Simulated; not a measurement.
# GeS4Cu2Zn, PBE: a self-consistent calculation at fixed positions

Program: an electronic-structure code (development build), plane waves with its own PAW datasets. The cell is a known structure type with other elements put in, at an estimated volume. It was generated, and needn't be a real material.

## Input

Lengths are in Å, energies in eV and positions fractional. Keys for the starting density, mixing and convergence are left out.

```yaml
crystal:
  lattice:
    - [0.0, 5.305453, 0.0]
    - [5.305453, 0.0, 0.0]
    - [2.652726, 2.652726, -5.287452]
  atoms:
    - { symbol: Ge, position: [0.5, 0.5, 0.0] }
    - { symbol: S, position: [0.6301, 0.6301, 0.2572] }
    - { symbol: S, position: [0.3699, 0.8873, 0.7428] }
    - { symbol: S, position: [0.1127, 0.1127, 0.2572] }
    - { symbol: S, position: [0.8873, 0.3699, 0.7428] }
    - { symbol: Cu, position: [0.75, 0.25, 0.5] }
    - { symbol: Cu, position: [0.25, 0.75, 0.5] }
    - { symbol: Zn, position: [0.0, 0.0, 0.0] }
kpoints:
  mp_grid: { grid: [4, 4, 4], shift: [0.0, 0.0, 0.5] }
magnetization:
  spin_polarized: false
scf:
  occupations: { method: methfessel_paxton, width: 0.0125 }
  lower_state_search: "off"
hamiltonian:
  pseudopotentials: { kind: paw }
  xc: pbe
basis:
  ecutwfc: 420
```

## Result

- Free energy: -24475.9476 eV per cell, -3059.4935 eV per atom (its zero depends on the PAW datasets)
- Energy extrapolated to zero smearing: -24475.9476 eV per cell
- Valence electrons: 88
- k-points at the start of the run: 11
- Spin: not polarised

Electrons near each atom are the smooth valence density's integral over a sphere (radii in Å: Ge 1.40, S 1.32, Cu 1.40, Zn 1.40). The spheres may overlap, only waves up to 11 Å⁻¹ are summed, and the values aren't ionic charges.

| Atom | Electrons |
|---|---|
| Ge 1 | 12.99 |
| S 2 | 5.46 |
| S 3 | 5.46 |
| S 4 | 5.46 |
| S 5 | 5.46 |
| Cu 6 | 18.93 |
| Cu 7 | 18.93 |
| Zn 8 | 11.77 |

Long-wave Fourier components of the smooth valence density, as its integral over the cell times exp(-iG·r), in electrons:

| h k l | d, Å | Re | Im |
|---|---|---|---|
| 0 0 1 | 5.287 | -12.9 | 0.00 |
| 0 1 0 | 4.742 | -0.83 | 0.00 |
| 0 1 1 | 4.742 | -0.83 | 0.00 |
| 1 0 0 | 4.742 | -0.83 | 0.00 |
| 1 0 1 | 4.742 | -0.83 | 0.00 |
| 1 1 1 | 3.752 | -11.8 | 0.00 |
| 1 -1 0 | 3.752 | -11.8 | 0.00 |
| 1 1 0 | 3.060 | 47.6 | -10.8 |
| 1 1 2 | 3.060 | 47.6 | 10.8 |
| 1 -1 1 | 3.060 | 47.6 | -10.8 |
| 1 -1 -1 | 3.060 | 47.6 | 10.8 |
| 0 1 2 | 2.936 | -1.48 | 0.00 |
| 0 1 -1 | 2.936 | -1.48 | 0.00 |
| 1 0 2 | 2.936 | -1.48 | 0.00 |

This state isn't known to be the ground state.
